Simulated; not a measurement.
# Cl2Y2, a composed functional: a self-consistent calculation at fixed positions

Program: an electronic-structure code (development build), plane waves with its own PAW datasets. The cell is a crystal's, with a point defect. It was generated, and needn't be a real material.

## Input

Lengths are in Å, energies in eV and positions fractional. Keys for the starting density, mixing and convergence are left out.

```yaml
crystal:
  lattice:
    - [3.825091, -0.03395, 0.001371]
    - [-1.941947, 3.238083, -0.065276]
    - [0.022954, -2.329768, 9.270588]
  atoms:
    - { symbol: Cl, position: [0.415244, 0.813367, 0.181576] }
    - { symbol: "Y", position: [0.525704, 0.23893, 0.821352] }
    - { symbol: Cl, position: [0.256982, 0.45475, 0.641928] }
    - { symbol: "Y", position: [0.75425, 0.529532, 0.351803] }
kpoints:
  mp_grid: { grid: [6, 6, 2], shift: [0.0, 0.0, 0.5] }
magnetization:
  spin_polarized: false
scf:
  occupations: { method: methfessel_paxton, width: 0.0338 }
  lower_state_search: "off"
hamiltonian:
  pseudopotentials: { kind: paw }
  xc: { exchange: r2scan, correlation: pbe }
basis:
  ecutwfc: 500
```

## Result

- Free energy: -9890.1648 eV per cell, -2472.5412 eV per atom (its zero depends on the PAW datasets)
- Energy extrapolated to zero smearing: -9890.1647 eV per cell
- Valence electrons: 36
- k-points at the start of the run: 36
- Spin: not polarised

Electrons near each atom are the smooth valence density's integral over a sphere (radii in Å: Cl 1.28, Y 1.40). The spheres may overlap, only waves up to 11 Å⁻¹ are summed, and the values aren't ionic charges.

| Atom | Electrons |
|---|---|
| Cl 1 | 6.35 |
| Y 2 | 8.82 |
| Cl 3 | 6.35 |
| Y 4 | 8.89 |

Long-wave Fourier components of the smooth valence density, as its integral over the cell times exp(-iG·r), in electrons:

| h k l | d, Å | Re | Im |
|---|---|---|---|
| 0 0 1 | 9.222 | -2.95 | 0.10 |
| 0 0 2 | 4.611 | -11.6 | 4.46 |
| 1 -1 0 | 3.283 | -2.07 | -4.90 |
| 1 -1 1 | 3.238 | -3.37 | 1.65 |
| 1 0 0 | 3.232 | -8.63 | 0.61 |
| 0 1 -1 | 3.212 | -3.26 | -1.30 |
| 1 0 -1 | 3.190 | -8.30 | 0.89 |
| 0 1 0 | 3.108 | -6.78 | -2.08 |
| 0 0 3 | 3.074 | -0.41 | -0.53 |
| 1 -1 -1 | 2.965 | -2.59 | -2.13 |
| 0 1 -2 | 2.964 | -3.50 | 3.26 |
| 1 0 1 | 2.928 | 1.13 | -3.14 |
| 1 -1 2 | 2.870 | 14.9 | 3.56 |
| 1 0 -2 | 2.835 | 14.6 | 0.96 |

This state isn't known to be the ground state.
